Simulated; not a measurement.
# Ge2Mn2Ca, r2SCAN: a self-consistent calculation at fixed positions

Program: an electronic-structure code (development build), plane waves with its own PAW datasets. The cell is a known structure type with other elements put in, at an estimated volume. It was generated, and needn't be a real material.

## Input

Lengths are in Å, energies in eV and positions fractional. Keys for the starting density, mixing and convergence are left out.

```yaml
crystal:
  lattice:
    - [0.0, 3.930683, 0.0]
    - [3.930683, 0.0, 0.0]
    - [1.965341, 1.965341, -5.237404]
  atoms:
    - { symbol: Ge, position: [0.375, 0.375, 0.25] }
    - { symbol: Ge, position: [0.625, 0.625, 0.75] }
    - { symbol: Mn, position: [0.75, 0.25, 0.5] }
    - { symbol: Mn, position: [0.25, 0.75, 0.5] }
    - { symbol: Ca, position: [0.0, 0.0, 0.0] }
kpoints:
  mp_grid: { grid: [5, 5, 4], shift: [0.0, 0.0, 0.5] }
magnetization:
  spin_polarized: false
scf:
  occupations: { method: fermi_dirac }
  lower_state_search: "off"
hamiltonian:
  pseudopotentials: { kind: paw }
  xc: r2scan
basis:
  ecutwfc: 500
```

## Result

- Free energy: -18235.6420 eV per cell, -3647.1284 eV per atom (its zero depends on the PAW datasets)
- Energy extrapolated to zero smearing: -18235.5520 eV per cell
- Valence electrons: 68
- k-points at the start of the run: 30
- Spin: not polarised

Electrons near each atom are the smooth valence density's integral over a sphere (radii in Å: Ge 1.40, Mn 1.40, Ca 1.40). The spheres may overlap, only waves up to 11 Å⁻¹ are summed, and the values aren't ionic charges.

| Atom | Electrons |
|---|---|
| Ge 1 | 13.51 |
| Ge 2 | 13.51 |
| Mn 3 | 14.82 |
| Mn 4 | 14.82 |
| Ca 5 | 8.54 |

Long-wave Fourier components of the smooth valence density, as its integral over the cell times exp(-iG·r), in electrons:

| h k l | d, Å | Re | Im |
|---|---|---|---|
| 0 0 1 | 5.237 | -18.5 | 0.00 |
| 0 1 1 | 3.680 | -8.69 | 0.00 |
| 1 0 1 | 3.680 | -8.69 | 0.00 |
| 0 1 0 | 3.680 | -8.69 | 0.00 |
| 1 0 0 | 3.680 | -8.69 | 0.00 |
| 1 1 1 | 2.779 | 3.96 | 0.00 |
| 1 -1 0 | 2.779 | 3.96 | 0.00 |
| 0 0 2 | 2.619 | 5.90 | 0.00 |
| 0 1 2 | 2.610 | 17.5 | 0.00 |
| 0 1 -1 | 2.610 | 17.5 | 0.00 |
| 1 0 2 | 2.610 | 17.5 | 0.00 |
| 1 0 -1 | 2.610 | 17.5 | 0.00 |
| 1 1 0 | 2.455 | 22.6 | 0.00 |
| 1 1 2 | 2.455 | 22.6 | 0.00 |

This state isn't known to be the ground state.
